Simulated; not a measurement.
# K4Cu4O4, r2SCAN: a self-consistent calculation at fixed positions

Program: an electronic-structure code (development build), plane waves with its own PAW datasets. The cell is strained, with displaced atoms. It was generated, and needn't be a real material.

## Input

Lengths are in Å, energies in eV and positions fractional. Keys for the starting density, mixing and convergence are left out.

```yaml
crystal:
  lattice:
    - [0.046786, 0.013697, 5.318938]
    - [4.49008, -4.527072, 2.68771]
    - [4.48707, 4.570848, -2.607848]
  atoms:
    - { symbol: K, position: [0.240365, 0.190653, 0.182041] }
    - { symbol: K, position: [0.557564, 0.189482, 0.810884] }
    - { symbol: K, position: [0.247915, 0.822192, 0.818359] }
    - { symbol: K, position: [0.938174, 0.809884, 0.192556] }
    - { symbol: Cu, position: [0.90153, 0.201797, 0.49822] }
    - { symbol: Cu, position: [0.897603, 0.489777, 0.787798] }
    - { symbol: Cu, position: [0.604117, 0.798802, 0.509582] }
    - { symbol: Cu, position: [0.577418, 0.51089, 0.19864] }
    - { symbol: O, position: [0.740028, 0.184353, 0.178548] }
    - { symbol: O, position: [0.083068, 0.187324, 0.826354] }
    - { symbol: O, position: [0.747201, 0.82053, 0.816432] }
    - { symbol: O, position: [0.428525, 0.825876, 0.17665] }
kpoints:
  mp_grid: { grid: [4, 3, 3], shift: [0.0, 0.0, 0.5] }
magnetization:
  spin_polarized: false
scf:
  occupations: { method: fermi_dirac }
  lower_state_search: "off"
hamiltonian:
  pseudopotentials: { kind: paw }
  xc: r2scan
basis:
  ecutwfc: 500
```

## Result

- Free energy: -34967.8283 eV per cell, -2913.9857 eV per atom (its zero depends on the PAW datasets)
- Energy extrapolated to zero smearing: -34967.8283 eV per cell
- Valence electrons: 136
- k-points at the start of the run: 19
- Spin: not polarised

Electrons near each atom are the smooth valence density's integral over a sphere (radii in Å: K 1.40, Cu 1.40, O 0.95). The spheres may overlap, only waves up to 11 Å⁻¹ are summed, and the values aren't ionic charges.

| Atom | Electrons |
|---|---|
| K 1 | 8.02 |
| K 2 | 8.02 |
| K 3 | 8.02 |
| K 4 | 7.97 |
| Cu 5 | 18.39 |
| Cu 6 | 18.55 |
| Cu 7 | 18.46 |
| Cu 8 | 18.44 |
| O 9 | 5.60 |
| O 10 | 5.62 |
| O 11 | 5.61 |
| O 12 | 5.60 |

Long-wave Fourier components of the smooth valence density, as the integral over the cell of the density times exp(-iG·r), in electrons:

| h k l | d, Å | Re | Im |
|---|---|---|---|
| 0 0 1 | 6.425 | -3.47 | 1.24 |
| 0 1 0 | 6.364 | -3.14 | -0.46 |
| 1 1 0 | 4.611 | -0.07 | -37.9 |
| 1 0 0 | 4.603 | -1.26 | 35.1 |
| 1 1 -1 | 4.583 | -1.34 | 39.2 |
| 0 1 -1 | 4.556 | -12.3 | -0.46 |
| 1 0 -1 | 4.540 | 0.40 | -39.5 |
| 0 1 1 | 4.488 | -9.88 | -0.30 |
| 1 0 1 | 3.256 | -4.08 | 6.81 |
| 1 1 1 | 3.246 | 3.94 | -10.9 |
| 1 2 -1 | 3.226 | 1.19 | 9.18 |
| 1 2 0 | 3.223 | -2.17 | -7.55 |
| 1 1 -2 | 3.217 | 1.49 | 5.89 |
| 1 -1 0 | 3.215 | 1.77 | 11.5 |

This state isn't known to be the ground state.
